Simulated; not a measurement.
# Os2N6B2, PBEsol: a self-consistent calculation at fixed positions

Program: an electronic-structure code (development build), plane waves with its own PAW datasets. The cell is a known structure type with other elements put in, at an estimated volume. It was generated, and needn't be a real material.

## Input

Lengths are in Å, energies in eV and positions fractional. Keys for the starting density, mixing and convergence are left out.

```yaml
crystal:
  lattice:
    - [2.354118, 4.077447, 0.0]
    - [-2.354118, 4.077447, 0.0]
    - [0.0, -2.718298, 4.883603]
  atoms:
    - { symbol: Os, position: [0.0, 0.0, 0.0] }
    - { symbol: Os, position: [0.5, 0.5, 0.5] }
    - { symbol: "N", position: [0.95, 0.25, 0.75] }
    - { symbol: "N", position: [0.55, 0.95, 0.75] }
    - { symbol: "N", position: [0.25, 0.55, 0.75] }
    - { symbol: "N", position: [0.05, 0.75, 0.25] }
    - { symbol: "N", position: [0.45, 0.05, 0.25] }
    - { symbol: "N", position: [0.75, 0.45, 0.25] }
    - { symbol: B, position: [0.25, 0.25, 0.75] }
    - { symbol: B, position: [0.75, 0.75, 0.25] }
kpoints:
  mp_grid: { grid: [5, 5, 4], shift: [0.5, 0.5, 0.0] }
magnetization:
  spin_polarized: false
scf:
  occupations: { method: fermi_dirac }
  lower_state_search: "off"
hamiltonian:
  pseudopotentials: { kind: paw }
  xc: pbesol
basis:
  ecutwfc: 420
```

## Result

- Free energy: -25077.1020 eV per cell, -2507.7102 eV per atom (its zero depends on the PAW datasets)
- Energy extrapolated to zero smearing: -25077.0187 eV per cell
- Valence electrons: 68
- k-points at the start of the run: 33
- Spin: not polarised

Electrons near each atom are the smooth valence density's integral over a sphere (radii in Å: Os 1.40, N 1.02, B 1.15). The spheres may overlap, only waves up to 11 Å⁻¹ are summed, and the values aren't ionic charges.

| Atom | Electrons |
|---|---|
| Os 1 | 15.17 |
| Os 2 | 15.17 |
| N 3 | 5.09 |
| N 4 | 5.09 |
| N 5 | 5.09 |
| N 6 | 5.09 |
| N 7 | 5.09 |
| N 8 | 5.09 |
| B 9 | 4.78 |
| B 10 | 4.78 |

Long-wave Fourier components of the smooth valence density, as its integral over the cell times exp(-iG·r), in electrons:

| h k l | d, Å | Re | Im |
|---|---|---|---|
| 0 1 -1 | 3.563 | 14.7 | 0.00 |
| 1 0 -1 | 3.563 | 14.7 | 0.00 |
| 1 1 0 | 3.563 | 14.7 | 0.00 |
| 0 1 1 | 2.725 | 20.7 | 0.00 |
| 1 0 1 | 2.725 | 20.7 | 0.00 |
| 1 1 -2 | 2.725 | 20.7 | 0.00 |
| 0 0 2 | 2.442 | -4.50 | 0.00 |
| 1 2 -1 | 2.354 | 7.34 | 0.00 |
| 1 -1 0 | 2.354 | 7.34 | 0.00 |
| 2 1 -1 | 2.354 | 7.34 | 0.00 |
| 1 2 0 | 2.121 | -11.3 | 0.00 |
| 1 2 -2 | 2.121 | 11.3 | 0.00 |
| 2 1 0 | 2.121 | 11.3 | 0.00 |
| 2 1 -2 | 2.121 | -11.3 | 0.00 |

This state isn't known to be the ground state.
